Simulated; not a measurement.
# Bi2Cl4Cu2S2, a composed functional: a self-consistent calculation at fixed positions

Program: an electronic-structure code (development build), plane waves with its own PAW datasets. The cell is disordered. It was generated, and needn't be a real material.

## Input

Lengths are in Å, energies in eV and positions fractional. Keys for the starting density, mixing and convergence are left out.

```yaml
crystal:
  lattice:
    - [7.306127, -0.778249, 0.232518]
    - [-0.680393, 5.432744, 0.040942]
    - [-0.099722, -0.347078, 5.927657]
  atoms:
    - { symbol: Bi, position: [0.354698, 0.201086, 0.276283] }
    - { symbol: Bi, position: [0.114761, 0.654433, 0.991614] }
    - { symbol: Cl, position: [0.759527, 0.291151, 0.542923] }
    - { symbol: Cl, position: [0.066661, 0.647673, 0.490434] }
    - { symbol: Cl, position: [0.493095, 0.739601, 0.191045] }
    - { symbol: Cl, position: [0.494738, 0.032384, 0.80444] }
    - { symbol: Cu, position: [0.080724, 0.132893, 0.701814] }
    - { symbol: Cu, position: [0.864409, 0.037186, 0.148117] }
    - { symbol: S, position: [0.69979, 0.480469, 0.951082] }
    - { symbol: S, position: [0.419645, 0.541983, 0.690774] }
kpoints:
  mp_grid: { grid: [3, 4, 3], shift: [0.5, 0.5, 0.0] }
magnetization:
  spin_polarized: false
scf:
  occupations: { method: fermi_dirac, width: 0.0101 }
  lower_state_search: "off"
hamiltonian:
  pseudopotentials: { kind: paw }
  xc: { exchange: r2scan, correlation: pbesol }
basis:
  ecutwfc: 500
```

## Result

- Free energy: -44282.1416 eV per cell, -4428.2142 eV per atom (its zero depends on the PAW datasets)
- Energy extrapolated to zero smearing: -44282.1404 eV per cell
- Valence electrons: 108
- k-points at the start of the run: 18
- Spin: not polarised

Electrons near each atom are the smooth valence density's integral over a sphere (radii in Å: Bi 1.40, Cl 1.28, Cu 1.40, S 1.32). The spheres may overlap, only waves up to 11 Å⁻¹ are summed, and the values aren't ionic charges.

| Atom | Electrons |
|---|---|
| Bi 1 | 12.47 |
| Bi 2 | 12.56 |
| Cl 3 | 6.18 |
| Cl 4 | 6.19 |
| Cl 5 | 6.22 |
| Cl 6 | 6.19 |
| Cu 7 | 17.95 |
| Cu 8 | 17.91 |
| S 9 | 5.02 |
| S 10 | 5.02 |

Long-wave Fourier components of the smooth valence density, as its integral over the cell times exp(-iG·r), in electrons:

| h k l | d, Å | Re | Im |
|---|---|---|---|
| 1 0 0 | 7.157 | 16.8 | -8.37 |
| 0 0 1 | 5.931 | 10.8 | -1.42 |
| 0 1 0 | 5.325 | 16.6 | -14.0 |
| 1 -1 0 | 4.831 | 8.25 | 7.63 |
| 1 0 1 | 4.590 | 11.8 | 13.5 |
| 1 0 -1 | 4.544 | -5.96 | -2.37 |
| 0 1 -1 | 4.054 | -1.28 | 17.9 |
| 0 1 1 | 3.877 | 7.99 | 6.74 |
| 1 1 0 | 3.871 | 13.0 | 3.44 |
| 1 -1 1 | 3.836 | -0.97 | 5.82 |
| 1 -1 -1 | 3.662 | -6.37 | 5.82 |
| 2 0 0 | 3.578 | 11.2 | 0.87 |
| 2 -1 0 | 3.343 | -4.45 | 7.06 |
| 1 1 -1 | 3.283 | -14.9 | 9.72 |

This state isn't known to be the ground state.
